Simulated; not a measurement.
# Si2Cd2Br2S4, PBE with spin-orbit coupling: a self-consistent calculation at fixed positions

Program: an electronic-structure code (development build), plane waves with its own PAW datasets. The cell is a known structure type with other elements put in, at an estimated volume. It was generated, and needn't be a real material.

## Input

Lengths are in Å, energies in eV and positions fractional. Keys for the starting density, mixing and convergence are left out.

```yaml
crystal:
  lattice:
    - [0.0, 3.794197, 0.0]
    - [6.136253, -1.897099, 0.0]
    - [0.169254, 0.0, -9.062126]
  atoms:
    - { symbol: Si, position: [0.28313, 0.56626, 0.30409] }
    - { symbol: Si, position: [0.71687, 0.43374, 0.69591] }
    - { symbol: Cd, position: [0.0, 0.0, 0.5] }
    - { symbol: Cd, position: [0.0, 0.0, 0.0] }
    - { symbol: Br, position: [0.63792, 0.27584, 0.0724] }
    - { symbol: Br, position: [0.36208, 0.72416, 0.9276] }
    - { symbol: S, position: [0.9196, 0.8392, 0.2559] }
    - { symbol: S, position: [0.0804, 0.1608, 0.7441] }
    - { symbol: S, position: [0.3567, 0.7134, 0.5534] }
    - { symbol: S, position: [0.6433, 0.2866, 0.4466] }
kpoints:
  mp_grid: { grid: [5, 3, 2], shift: [0.5, 0.0, 0.0] }
magnetization:
  noncollinear: true
  spin_orbit: true
scf:
  occupations: { method: fermi_dirac, width: 0.0195 }
hamiltonian:
  pseudopotentials: { kind: paw_fr }
  xc: pbe
basis:
  ecutwfc: 420
```

## Result

- Free energy: -26962.8412 eV per cell, -2696.2841 eV per atom (its zero depends on the PAW datasets)
- Energy extrapolated to zero smearing: -26962.8365 eV per cell
- Valence electrons: 86
- k-points at the start of the run: 16
- Spin: spinor wavefunctions, with every site's spin moment under 0.01 μB

Electrons near each atom are the smooth valence density's integral over a sphere (radii in Å: Si 1.40, Cd 1.40, Br 1.40, S 1.32). The spheres may overlap, only waves up to 11 Å⁻¹ are summed, and the values aren't ionic charges.

| Atom | Electrons |
|---|---|
| Si 1 | 2.82 |
| Si 2 | 2.82 |
| Cd 3 | 18.90 |
| Cd 4 | 18.88 |
| Br 5 | 6.12 |
| Br 6 | 6.12 |
| S 7 | 5.31 |
| S 8 | 5.31 |
| S 9 | 5.26 |
| S 10 | 5.26 |

Long-wave Fourier components of the smooth valence density, as its integral over the cell times exp(-iG·r), in electrons:

| h k l | d, Å | Re | Im |
|---|---|---|---|
| 0 0 1 | 9.062 | -1.58 | 0.00 |
| 0 1 0 | 6.135 | 31.7 | 0.00 |
| 0 1 1 | 5.125 | 3.80 | 0.00 |
| 0 1 -1 | 5.037 | -0.32 | 0.00 |
| 0 0 2 | 4.531 | 33.7 | 0.00 |
| 0 1 2 | 3.678 | 23.5 | 0.00 |
| 1 0 0 | 3.625 | 26.0 | 0.00 |
| 1 -1 0 | 3.625 | 26.0 | 0.00 |
| 0 1 -2 | 3.613 | 29.4 | 0.00 |
| 1 -1 -1 | 3.372 | 4.16 | 0.00 |
| 1 0 1 | 3.372 | 4.15 | 0.00 |
| 1 0 -1 | 3.359 | -4.99 | 0.00 |
| 1 -1 1 | 3.359 | -5.00 | 0.00 |
| 0 2 0 | 3.068 | 15.7 | 0.00 |

This state isn't known to be the ground state.
